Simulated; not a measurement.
# S2YRb, PBE: a self-consistent calculation at fixed positions

Program: an electronic-structure code (development build), plane waves with its own PAW datasets. The cell is a known structure type with other elements put in, then strained and with its atoms displaced. It was generated, and needn't be a real material.

## Input

Lengths are in Å, energies in eV and positions fractional. Keys for the starting density, mixing and convergence are left out.

```yaml
crystal:
  lattice:
    - [2.076794, 3.621955, -0.017961]
    - [-2.090755, 3.630016, 0.012901]
    - [-0.052187, -2.422704, 7.719689]
  atoms:
    - { symbol: S, position: [0.220089, 0.249161, 0.710529] }
    - { symbol: S, position: [0.792905, 0.751708, 0.323418] }
    - { symbol: "Y", position: [0.538539, 0.52716, 0.513132] }
    - { symbol: Rb, position: [0.001655, 0.024204, 0.003589] }
kpoints:
  mp_grid: { grid: [5, 5, 3], shift: [0.5, 0.0, 0.0] }
magnetization:
  spin_polarized: false
scf:
  occupations: { method: fermi_dirac, width: 0.0618 }
  lower_state_search: "off"
hamiltonian:
  pseudopotentials: { kind: paw }
  xc: pbe
basis:
  ecutwfc: 420
```

## Result

- Free energy: -8927.5019 eV per cell, -2231.8755 eV per atom (its zero depends on the PAW datasets)
- Energy extrapolated to zero smearing: -8927.5019 eV per cell
- Valence electrons: 32
- k-points at the start of the run: 38
- Spin: not polarised

Electrons near each atom are the smooth valence density's integral over a sphere (radii in Å: S 1.32, Y 1.40, Rb 1.40). The spheres may overlap, only waves up to 11 Å⁻¹ are summed, and the values aren't ionic charges.

| Atom | Electrons |
|---|---|
| S 1 | 5.35 |
| S 2 | 5.35 |
| Y 3 | 8.75 |
| Rb 4 | 7.47 |

Long-wave Fourier components of the smooth valence density, as the integral over the cell of the density times exp(-iG·r), in electrons:

| h k l | d, Å | Re | Im |
|---|---|---|---|
| 0 0 1 | 7.717 | -5.47 | 1.01 |
| 0 0 2 | 3.859 | 6.25 | -0.10 |
| 1 1 -1 | 3.583 | 0.04 | 1.37 |
| 0 1 0 | 3.582 | -1.01 | 0.28 |
| 1 0 0 | 3.557 | 0.71 | 1.36 |
| 1 1 0 | 3.459 | 3.84 | -2.97 |
| 1 0 -1 | 3.457 | 4.20 | -1.36 |
| 0 1 -1 | 3.442 | 4.59 | -1.83 |
| 0 1 1 | 3.086 | 14.8 | -2.69 |
| 1 1 -2 | 3.075 | 14.4 | -0.94 |
| 1 0 1 | 3.043 | 13.8 | -2.50 |
| 1 0 -2 | 2.864 | 1.23 | 0.94 |
| 1 1 1 | 2.853 | 2.20 | 1.26 |
| 0 1 -2 | 2.835 | 2.00 | 0.29 |

This state isn't known to be the ground state.
